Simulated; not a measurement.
# F2Se2Ce2, r2SCAN +U: a self-consistent calculation at fixed positions

Program: an electronic-structure code (development build), plane waves with its own PAW datasets. The cell is a known structure type with other elements put in, at an estimated volume. It was generated, and needn't be a real material.

## Input

Lengths are in Å, energies in eV and positions fractional. Keys for the starting density, mixing and convergence are left out.

```yaml
crystal:
  lattice:
    - [3.997632, 0.0, 0.0]
    - [0.0, 3.997632, 0.0]
    - [0.0, 0.0, 7.270887]
  atoms:
    - { symbol: F, position: [0.75, 0.25, 0.0] }
    - { symbol: F, position: [0.25, 0.75, 0.0] }
    - { symbol: Se, position: [0.25, 0.25, 0.6449] }
    - { symbol: Se, position: [0.75, 0.75, 0.3551] }
    - { symbol: Ce, position: [0.25, 0.25, 0.22864] }
    - { symbol: Ce, position: [0.75, 0.75, 0.77136] }
kpoints:
  mp_grid: { grid: [5, 5, 3], shift: [0.0, 0.0, 0.5] }
magnetization:
  spin_polarized: true
scf:
  occupations: { method: methfessel_paxton, width: 0.0555 }
hamiltonian:
  pseudopotentials: { kind: paw }
  xc: r2scan
  hubbard:
    projectors: atomic
    sites: [{ species: Ce, l: f, u_eff: 3.29 }]
    double_counting: amf
basis:
  ecutwfc: 500
```

## Result

- Free energy: -25771.2612 eV per cell, -4295.2102 eV per atom (its zero depends on the PAW datasets)
- Energy extrapolated to zero smearing: -25771.2612 eV per cell
- Valence electrons: 70
- k-points at the start of the run: 38 (the crystal's symmetry wasn't imposed)
- Spin: collinear
- Total spin moment of the cell: about 2.0 μB

Electrons near each atom are the smooth valence density's integral over a sphere (radii in Å: F 0.96, Se 1.40, Ce 1.40). The spheres may overlap, only waves up to 11 Å⁻¹ are summed, and the values aren't ionic charges. The spin moments are the program's own, from other spheres that don't overlap.

| Atom | Electrons | Spin moment, μB |
|---|---|---|
| F 1 | 6.74 | 0.00 |
| F 2 | 6.74 | 0.00 |
| Se 3 | 15.25 | -0.01 |
| Se 4 | 15.25 | -0.01 |
| Ce 5 | 9.24 | 0.95 |
| Ce 6 | 9.24 | 0.95 |

Long-wave Fourier components of the smooth valence density, as its integral over the cell times exp(-iG·r), in electrons:

| h k l | d, Å | Re | Im |
|---|---|---|---|
| 0 0 1 | 7.271 | -2.23 | 0.00 |
| 0 0 2 | 3.635 | -5.80 | 0.00 |
| 0 1 1 | 3.503 | 7.67 | 0.00 |
| 0 1 -1 | 3.503 | -7.67 | 0.00 |
| 1 0 1 | 3.503 | 7.67 | 0.00 |
| 1 0 -1 | 3.503 | -7.67 | 0.00 |
| 1 1 0 | 2.827 | -18.7 | 0.00 |
| 1 -1 0 | 2.827 | 18.7 | 0.00 |
| 0 1 2 | 2.690 | -21.6 | 0.00 |
| 0 1 -2 | 2.690 | 21.6 | 0.00 |
| 1 0 2 | 2.690 | -21.6 | 0.00 |
| 1 0 -2 | 2.690 | 21.6 | 0.00 |
| 1 1 1 | 2.635 | 21.5 | 0.00 |
| 1 1 -1 | 2.635 | 21.5 | 0.00 |

This state isn't known to be the ground state. An open f shell has many self-consistent states, and a run often ends in a higher one.
